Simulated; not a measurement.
# SbSe3Na3, a composed functional: a self-consistent calculation at fixed positions

Program: an electronic-structure code (development build), plane waves with its own PAW datasets. The cell is a crystal's, with a point defect. It was generated, and needn't be a real material. It carries a charge of -1 e.

## Input

Lengths are in Å, energies in eV and positions fractional. Keys for the starting density, mixing and convergence are left out.

```yaml
crystal:
  lattice:
    - [-3.826333, 3.86009, 3.619466]
    - [3.979494, -3.865639, 3.778177]
    - [3.811369, 3.850675, -3.625015]
  atoms:
    - { symbol: Sb, position: [0.999793, 0.009732, 0.037447] }
    - { symbol: Se, position: [0.387648, 0.387119, 0.393165] }
    - { symbol: Se, position: [0.617081, 0.98499, 0.971726] }
    - { symbol: Se, position: [0.02983, 0.987931, 0.657995] }
    - { symbol: Na, position: [0.994927, 0.505384, 0.509738] }
    - { symbol: Na, position: [0.538788, 0.010795, 0.534816] }
    - { symbol: Na, position: [0.525373, 0.516638, 0.004253] }
kpoints:
  mp_grid: { grid: [4, 4, 4], shift: [0.5, 0.5, 0.0] }
magnetization:
  spin_polarized: false
scf:
  occupations: { method: fermi_dirac }
  lower_state_search: "off"
hamiltonian:
  pseudopotentials: { kind: paw }
  xc: { exchange: rpbe, correlation: none }
total_charge: -1
basis:
  ecutwfc: 420
```

## Result

- Free energy: -27140.2456 eV per cell, -3877.1779 eV per atom (its zero depends on the PAW datasets)
- Energy extrapolated to zero smearing: -27140.2011 eV per cell
- Valence electrons: 91
- k-points at the start of the run: 32
- Spin: not polarised

Electrons near each atom are the smooth valence density's integral over a sphere (radii in Å: Sb 1.40, Se 1.40, Na 1.40). The spheres may overlap, only waves up to 11 Å⁻¹ are summed, and the values aren't ionic charges.

| Atom | Electrons |
|---|---|
| Sb 1 | 13.35 |
| Se 2 | 15.09 |
| Se 3 | 15.23 |
| Se 4 | 15.10 |
| Na 5 | 8.19 |
| Na 6 | 8.22 |
| Na 7 | 8.19 |

Long-wave Fourier components of the smooth valence density, as the integral over the cell of the density times exp(-iG·r), in electrons:

| h k l | d, Å | Re | Im |
|---|---|---|---|
| 1 -1 0 | 5.489 | 23.0 | 7.84 |
| 0 1 0 | 5.473 | 22.0 | -6.96 |
| 0 0 1 | 5.468 | -0.55 | 4.68 |
| 0 1 -1 | 5.340 | 25.7 | -11.2 |
| 1 0 0 | 5.333 | -2.54 | 1.09 |
| 1 0 -1 | 5.256 | -0.11 | 4.46 |
| 1 -1 -1 | 3.893 | 5.72 | 14.2 |
| 1 -1 1 | 3.855 | 7.58 | 6.53 |
| 1 1 -1 | 3.697 | 5.81 | -8.85 |
| 1 -2 0 | 3.195 | -2.43 | 14.8 |
| 0 1 1 | 3.185 | 8.60 | 22.8 |
| 1 -2 1 | 3.157 | 2.12 | 14.4 |
| 1 0 1 | 3.146 | -9.97 | 23.8 |
| 2 -1 0 | 3.111 | 3.54 | -24.9 |

This state isn't known to be the ground state.
